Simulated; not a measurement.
# USe, a composed functional: a self-consistent calculation at fixed positions

Program: an electronic-structure code (development build), plane waves with its own PAW datasets. The cell matches entry 1538957 of the Crystallography Open Database, at 1.025 times its volume per atom.

## Input

Lengths are in Å, energies in eV and positions fractional. Keys for the starting density, mixing and convergence are left out.

```yaml
crystal:
  lattice:
    - [0.0, 2.893901, 2.893901]
    - [2.893901, 0.0, 2.893901]
    - [2.893901, 2.893901, 0.0]
  atoms:
    - { symbol: U, position: [0.0, 0.0, 0.0], spin: 2.0 }
    - { symbol: Se, position: [0.5, 0.5, 0.5] }
kpoints:
  mp_grid: { grid: [5, 5, 5], shift: [0, 0, 0] }
magnetization:
  spin_polarized: true
scf:
  occupations: { method: fermi_dirac, width: 0.0195 }
hamiltonian:
  pseudopotentials: { kind: paw }
  xc: { exchange: pbe, correlation: pbe, exx: { coeff: 0.136 } }
basis:
  ecutwfc: 420
```

## Result

- Free energy: -19560.3356 eV per cell, -9780.1678 eV per atom (its zero depends on the PAW datasets)
- Energy extrapolated to zero smearing: -19560.3355 eV per cell
- Valence electrons: 30
- k-points at the start of the run: 10
- Spin: collinear
- Total spin moment of the cell: about 2.7 μB

Electrons near each atom are the smooth valence density's integral over a sphere (radii in Å: U 1.40, Se 1.40). The spheres may overlap, only waves up to 11 Å⁻¹ are summed, and the values aren't ionic charges. The spin moments are the program's own, from other spheres that don't overlap.

| Atom | Electrons | Spin moment, μB |
|---|---|---|
| U 1 | 10.91 | 2.39 |
| Se 2 | 15.32 | -0.04 |

Long-wave Fourier components of the smooth valence density, as the integral over the cell of the density times exp(-iG·r), in electrons:

| h k l | d, Å | Re | Im |
|---|---|---|---|
| 0 0 1 | 3.342 | -5.16 | 0.00 |
| 0 1 0 | 3.342 | -5.15 | 0.00 |
| 1 0 0 | 3.342 | -5.15 | 0.00 |
| 1 1 1 | 3.342 | -5.16 | 0.00 |
| 0 1 1 | 2.894 | 15.8 | 0.00 |
| 1 0 1 | 2.894 | 15.8 | 0.00 |
| 1 1 0 | 2.894 | 15.8 | 0.00 |
| 1 2 1 | 2.046 | 10.2 | 0.00 |
| 2 1 1 | 2.046 | 10.2 | 0.00 |
| 0 1 -1 | 2.046 | 10.2 | 0.00 |
| 1 0 -1 | 2.046 | 10.2 | 0.00 |
| 1 1 2 | 2.046 | 10.2 | 0.00 |
| 1 -1 0 | 2.046 | 10.3 | 0.00 |
| 0 1 2 | 1.745 | -5.49 | 0.00 |

This state isn't known to be the ground state. An open f shell has many self-consistent states, and a run often ends in a higher one.
